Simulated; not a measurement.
# BeK4As2, PBE: a self-consistent calculation at fixed positions

Program: an electronic-structure code (development build), plane waves with its own PAW datasets. The cell is strained, with displaced atoms. It was generated, and needn't be a real material.

## Input

Lengths are in Å, energies in eV and positions fractional. Keys for the starting density, mixing and convergence are left out.

```yaml
crystal:
  lattice:
    - [2.836231, 5.051992, -0.097768]
    - [-2.800649, 5.031448, -0.083026]
    - [-0.034178, -3.519166, 8.616039]
  atoms:
    - { symbol: Be, position: [0.032869, 0.989845, 0.988065] }
    - { symbol: K, position: [0.376563, 0.341368, 0.138726] }
    - { symbol: K, position: [0.604277, 0.660293, 0.878561] }
    - { symbol: As, position: [0.064631, 0.058136, 0.23172] }
    - { symbol: As, position: [0.916635, 0.926498, 0.774245] }
    - { symbol: K, position: [0.22705, 0.204232, 0.639505] }
    - { symbol: K, position: [0.800841, 0.809292, 0.398834] }
kpoints:
  mp_grid: { grid: [4, 4, 2], shift: [0.0, 0.5, 0.5] }
magnetization:
  spin_polarized: false
scf:
  occupations: { method: cold, width: 0.2946 }
  lower_state_search: "off"
hamiltonian:
  pseudopotentials: { kind: paw }
  xc: pbe
basis:
  ecutwfc: 420
```

## Result

- Free energy: -15958.4192 eV per cell, -2279.7742 eV per atom (its zero depends on the PAW datasets)
- Energy extrapolated to zero smearing: -15958.4192 eV per cell
- Valence electrons: 68
- k-points at the start of the run: 16
- Spin: not polarised

Electrons near each atom are the smooth valence density's integral over a sphere (radii in Å: Be 1.31, K 1.40, As 1.40). The spheres may overlap, only waves up to 11 Å⁻¹ are summed, and the values aren't ionic charges.

| Atom | Electrons |
|---|---|
| Be 1 | 2.47 |
| K 2 | 7.84 |
| K 3 | 7.84 |
| As 4 | 14.04 |
| As 5 | 14.26 |
| K 6 | 7.83 |
| K 7 | 7.84 |

Long-wave Fourier components of the smooth valence density, as its integral over the cell times exp(-iG·r), in electrons:

| h k l | d, Å | Re | Im |
|---|---|---|---|
| 0 0 1 | 8.552 | 4.96 | 0.81 |
| 1 1 -1 | 4.979 | 15.4 | 1.19 |
| 1 0 0 | 4.826 | 17.1 | 0.22 |
| 0 1 0 | 4.806 | 21.9 | 1.10 |
| 1 0 -1 | 4.640 | 3.71 | 0.34 |
| 1 1 0 | 4.633 | 4.08 | 2.96 |
| 0 1 -1 | 4.602 | 5.78 | 0.07 |
| 0 0 2 | 4.276 | -23.0 | 0.97 |
| 1 1 -2 | 4.034 | -15.0 | -3.03 |
| 0 1 1 | 3.871 | -12.6 | -0.12 |
| 1 0 1 | 3.869 | -12.9 | -1.65 |
| 1 0 -2 | 3.597 | 3.42 | 1.22 |
| 0 1 -2 | 3.569 | 4.42 | 1.64 |
| 1 1 1 | 3.532 | 3.78 | -4.09 |

This state isn't known to be the ground state.
